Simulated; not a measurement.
# K2H8Al2, r2SCAN: a self-consistent calculation at fixed positions

Program: an electronic-structure code (development build), plane waves with its own PAW datasets. The cell is strained, with displaced atoms. It was generated, and needn't be a real material.

## Input

Lengths are in Å, energies in eV and positions fractional. Keys for the starting density, mixing and convergence are left out.

```yaml
crystal:
  lattice:
    - [0.003512, 5.471152, -0.001759]
    - [5.475688, 0.003512, -2.4e-05]
    - [2.739628, 2.739377, -6.371706]
  atoms:
    - { symbol: K, position: [0.371673, 0.120982, 0.76174] }
    - { symbol: K, position: [0.619173, 0.862437, 0.272522] }
    - { symbol: H, position: [0.890197, 0.817111, 0.917143] }
    - { symbol: H, position: [0.295099, 0.191108, 0.424321] }
    - { symbol: H, position: [0.677252, 0.249455, 0.921476] }
    - { symbol: H, position: [0.786569, 0.402769, 0.407018] }
    - { symbol: H, position: [0.121574, 0.21025, 0.099363] }
    - { symbol: H, position: [0.683487, 0.811506, 0.594925] }
    - { symbol: H, position: [0.304801, 0.721637, 0.087535] }
    - { symbol: H, position: [0.196569, 0.610575, 0.578116] }
    - { symbol: Al, position: [0.874654, 0.624495, 0.722053] }
    - { symbol: Al, position: [0.144205, 0.361583, 0.26121] }
kpoints:
  mp_grid: { grid: [4, 4, 3], shift: [0.0, 0.5, 0.0] }
magnetization:
  spin_polarized: false
scf:
  occupations: { method: methfessel_paxton, width: 0.2942 }
  lower_state_search: "off"
hamiltonian:
  pseudopotentials: { kind: paw }
  xc: r2scan
basis:
  ecutwfc: 500
```

## Result

- Free energy: -4294.2040 eV per cell, -357.8503 eV per atom (its zero depends on the PAW datasets)
- Energy extrapolated to zero smearing: -4294.2040 eV per cell
- Valence electrons: 32
- k-points at the start of the run: 24
- Spin: not polarised

Electrons near each atom are the smooth valence density's integral over a sphere (radii in Å: K 1.40, H 0.66, Al 1.40). The spheres may overlap, only waves up to 11 Å⁻¹ are summed, and the values aren't ionic charges.

| Atom | Electrons |
|---|---|
| K 1 | 7.84 |
| K 2 | 7.84 |
| H 3 | 0.59 |
| H 4 | 0.67 |
| H 5 | 0.60 |
| H 6 | 0.63 |
| H 7 | 0.66 |
| H 8 | 0.66 |
| H 9 | 0.62 |
| H 10 | 0.67 |
| Al 11 | 1.86 |
| Al 12 | 1.98 |

Long-wave Fourier components of the smooth valence density, as the integral over the cell of the density times exp(-iG·r), in electrons:

| h k l | d, Å | Re | Im |
|---|---|---|---|
| 0 0 1 | 6.371 | -0.91 | -0.10 |
| 0 1 1 | 5.031 | 7.32 | -0.41 |
| 0 1 0 | 5.031 | 7.11 | 0.40 |
| 1 0 1 | 5.029 | 6.63 | -0.84 |
| 1 0 0 | 5.026 | -7.27 | -0.48 |
| 1 1 1 | 3.873 | 0.07 | 0.37 |
| 1 -1 0 | 3.868 | 0.29 | 0.07 |
| 0 1 2 | 3.356 | -4.97 | 1.59 |
| 1 0 2 | 3.356 | 4.38 | -1.56 |
| 0 1 -1 | 3.356 | -4.92 | -1.63 |
| 1 0 -1 | 3.354 | -4.64 | -0.92 |
| 1 1 2 | 3.310 | 11.6 | -0.76 |
| 1 1 0 | 3.309 | -12.2 | -0.66 |
| 1 -1 1 | 3.307 | 11.8 | -1.35 |

This state isn't known to be the ground state.
